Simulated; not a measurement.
# Sb8Ti4, LDA: a self-consistent calculation at fixed positions

Program: an electronic-structure code (development build), plane waves with its own PAW datasets. The cell is a slab in vacuum. It was generated, and needn't be a real material.

## Input

Lengths are in Å, energies in eV and positions fractional. Keys for the starting density, mixing and convergence are left out.

```yaml
crystal:
  lattice:
    - [5.605703, 0.0, 0.0]
    - [-1.544647, -5.403637, 0.0]
    - [0.0, 0.0, 16.241891]
  atoms:
    - { symbol: Sb, position: [0.47709, 0.824779, 0.168513] }
    - { symbol: Sb, position: [0.090133, 0.244214, 0.467228] }
    - { symbol: Sb, position: [0.405175, 0.202854, 0.006827] }
    - { symbol: Sb, position: [0.98559, 0.725598, 0.304012] }
    - { symbol: Sb, position: [0.077166, 0.633612, 0.074495] }
    - { symbol: Sb, position: [0.600082, 0.067234, 0.348305] }
    - { symbol: Sb, position: [0.163036, 0.212684, 0.228835] }
    - { symbol: Sb, position: [0.681577, 0.625815, 0.528691] }
    - { symbol: Ti, position: [0.914835, 0.140135, 0.055529] }
    - { symbol: Ti, position: [0.401703, 0.541477, 0.331098] }
    - { symbol: Ti, position: [0.667647, 0.316845, 0.195917] }
    - { symbol: Ti, position: [0.281989, 0.805687, 0.483714] }
kpoints:
  mp_grid: { grid: [4, 4, 1], shift: [0.0, 0.0, 0.0] }
magnetization:
  spin_polarized: false
scf:
  occupations: { method: gaussian, width: 0.0356 }
  lower_state_search: "off"
hamiltonian:
  pseudopotentials: { kind: paw }
  xc: lda
basis:
  ecutwfc: 420
```

## Result

- Free energy: -60485.1273 eV per cell, -5040.4273 eV per atom (its zero depends on the PAW datasets)
- Energy extrapolated to zero smearing: -60485.1249 eV per cell
- Valence electrons: 168
- k-points at the start of the run: 10
- Spin: not polarised

Electrons near each atom are the smooth valence density's integral over a sphere (radii in Å: Sb 1.40, Ti 1.40). The spheres may overlap, only waves up to 11 Å⁻¹ are summed, and the values aren't ionic charges.

| Atom | Electrons |
|---|---|
| Sb 1 | 13.19 |
| Sb 2 | 13.00 |
| Sb 3 | 13.01 |
| Sb 4 | 13.09 |
| Sb 5 | 13.15 |
| Sb 6 | 13.12 |
| Sb 7 | 13.24 |
| Sb 8 | 12.97 |
| Ti 9 | 10.67 |
| Ti 10 | 10.85 |
| Ti 11 | 10.82 |
| Ti 12 | 10.57 |

Long-wave Fourier components of the smooth valence density, as its integral over the cell times exp(-iG·r), in electrons:

| h k l | d, Å | Re | Im |
|---|---|---|---|
| 0 0 1 | 16.242 | -7.75 | -87.3 |
| 0 0 2 | 8.121 | 16.5 | -7.68 |
| 0 0 3 | 5.414 | -4.24 | -5.87 |
| 0 1 0 | 5.404 | 0.83 | -5.05 |
| 1 0 0 | 5.390 | -4.07 | -13.8 |
| 0 1 1 | 5.127 | 4.03 | -21.5 |
| 0 1 -1 | 5.127 | 10.7 | -14.5 |
| 1 0 1 | 5.115 | -4.13 | -1.11 |
| 1 0 -1 | 5.115 | 10.6 | -5.65 |
| 0 1 2 | 4.499 | 2.03 | 1.96 |
| 0 1 -2 | 4.499 | -3.18 | -6.33 |
| 1 0 2 | 4.491 | 12.1 | -11.3 |
| 1 0 -2 | 4.491 | 2.12 | -2.51 |
| 1 -1 0 | 4.481 | -4.99 | 1.89 |

This state isn't known to be the ground state.
